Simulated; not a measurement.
# Sn2Zr6, a composed functional: a self-consistent calculation at fixed positions

Program: an electronic-structure code (development build), plane waves with its own PAW datasets. The cell is a known structure type with other elements put in, at an estimated volume, with no exact symmetry. It was generated, and needn't be a real material.

## Input

Lengths are in Å, energies in eV and positions fractional. Keys for the starting density, mixing and convergence are left out.

```yaml
crystal:
  lattice:
    - [5.60216862, 0.13513561, -0.0494899]
    - [0.13513561, 5.77511448, -0.12998632]
    - [-0.0494899, -0.12998632, 5.50909521]
  atoms:
    - { symbol: Sn, position: [0.001836, 0.00385, 0.996059] }
    - { symbol: Sn, position: [0.49496, 0.483565, 0.518967] }
    - { symbol: Zr, position: [0.250207, 0.997963, 0.507375] }
    - { symbol: Zr, position: [0.487598, 0.73818, 0.980079] }
    - { symbol: Zr, position: [0.739842, 0.007634, 0.502636] }
    - { symbol: Zr, position: [0.500614, 0.256882, 0.004375] }
    - { symbol: Zr, position: [0.011874, 0.504428, 0.746399] }
    - { symbol: Zr, position: [0.973636, 0.481904, 0.23748] }
kpoints:
  mp_grid: { grid: [3, 3, 3], shift: [0.0, 0.5, 0.5] }
magnetization:
  spin_polarized: false
scf:
  occupations: { method: fermi_dirac }
  lower_state_search: "off"
hamiltonian:
  pseudopotentials: { kind: paw }
  xc: { exchange: r2scan, correlation: pbe }
basis:
  ecutwfc: 500
```

## Result

- Free energy: -37246.1460 eV per cell, -4655.7683 eV per atom (its zero depends on the PAW datasets)
- Energy extrapolated to zero smearing: -37245.9912 eV per cell
- Valence electrons: 100
- k-points at the start of the run: 14
- Spin: not polarised

Electrons near each atom are the smooth valence density's integral over a sphere (radii in Å: Sn 1.40, Zr 1.40). The spheres may overlap, only waves up to 11 Å⁻¹ are summed, and the values aren't ionic charges.

| Atom | Electrons |
|---|---|
| Sn 1 | 12.44 |
| Sn 2 | 12.48 |
| Zr 3 | 10.08 |
| Zr 4 | 10.06 |
| Zr 5 | 10.08 |
| Zr 6 | 10.07 |
| Zr 7 | 10.13 |
| Zr 8 | 10.10 |

Long-wave Fourier components of the smooth valence density, as its integral over the cell times exp(-iG·r), in electrons:

| h k l | d, Å | Re | Im |
|---|---|---|---|
| 0 1 0 | 5.766 | -1.03 | -2.73 |
| 1 0 0 | 5.597 | -0.75 | -0.37 |
| 0 0 1 | 5.504 | 0.56 | 3.27 |
| 1 1 0 | 4.114 | 6.28 | -0.29 |
| 0 1 -1 | 4.075 | 5.19 | 1.54 |
| 1 0 -1 | 3.957 | 3.17 | 1.35 |
| 1 -1 0 | 3.925 | 3.72 | -0.68 |
| 0 1 1 | 3.894 | 0.85 | 0.32 |
| 1 0 1 | 3.893 | 7.61 | -1.84 |
| 1 1 -1 | 3.367 | 2.60 | -2.72 |
| 1 1 1 | 3.227 | -0.31 | -0.40 |
| 1 -1 1 | 3.226 | -0.59 | 1.88 |
| 1 -1 -1 | 3.167 | 2.07 | -0.51 |
| 0 2 0 | 2.883 | 27.1 | 1.45 |

This state isn't known to be the ground state.
